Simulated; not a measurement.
# O2, r2SCAN: a self-consistent calculation at fixed positions

Program: an electronic-structure code (development build), plane waves with its own PAW datasets. The system is an isolated atom, molecule or cluster in a periodic box.

## Input

Lengths are in Å, energies in eV and positions fractional. Keys for the starting density, mixing and convergence are left out.

```yaml
crystal:
  lattice:
    - [11.271794, 0.0, 0.0]
    - [0.0, 11.891495, 0.0]
    - [0.0, 0.0, 11.764083]
  atoms:
    - { symbol: O, position: [0.096849, 0.643173, 0.449932] }
    - { symbol: O, position: [0.037112, 0.783181, 0.424834] }
kpoints:
  mp_grid: { grid: [1, 1, 1], shift: [0.0, 0.0, 0.0] }
magnetization:
  spin_polarized: false
scf:
  occupations: { method: fermi_dirac, width: 0.104 }
  lower_state_search: "off"
hamiltonian:
  pseudopotentials: { kind: paw }
  xc: r2scan
basis:
  ecutwfc: 500
```

## Result

- Free energy: -1126.0751 eV per cell, -563.0376 eV per atom (its zero depends on the PAW datasets)
- Energy extrapolated to zero smearing: -1125.9309 eV per cell
- Valence electrons: 12
- k-points at the start of the run: 1
- Spin: not polarised

Electrons near each atom are the smooth valence density's integral over a sphere (radii in Å: O 0.95). The spheres may overlap, only waves up to 11 Å⁻¹ are summed, and the values aren't ionic charges.

| Atom | Electrons |
|---|---|
| O 1 | 5.06 |
| O 2 | 5.06 |

Long-wave Fourier components of the smooth valence density, as its integral over the cell times exp(-iG·r), in electrons:

| h k l | d, Å | Re | Im |
|---|---|---|---|
| 0 1 0 | 11.892 | -2.43 | 10.3 |
| 0 0 1 | 11.764 | -10.8 | -4.47 |
| 1 0 0 | 11.272 | 10.5 | -4.69 |
| 0 1 1 | 8.363 | 6.25 | -8.67 |
| 0 1 -1 | 8.363 | -1.60 | -9.81 |
| 1 1 0 | 8.181 | 2.08 | 10.8 |
| 1 -1 0 | 8.181 | -5.62 | -7.36 |
| 1 0 1 | 8.139 | -11.0 | 0.30 |
| 1 0 -1 | 8.139 | -7.76 | 8.22 |
| 1 1 1 | 6.716 | 2.21 | -10.7 |
| 1 1 -1 | 6.716 | -5.78 | -8.77 |
| 1 -1 1 | 6.716 | 2.18 | 8.22 |
| 1 -1 -1 | 6.716 | 8.22 | 4.76 |
| 0 2 0 | 5.946 | -6.26 | -3.12 |

This state isn't known to be the ground state.
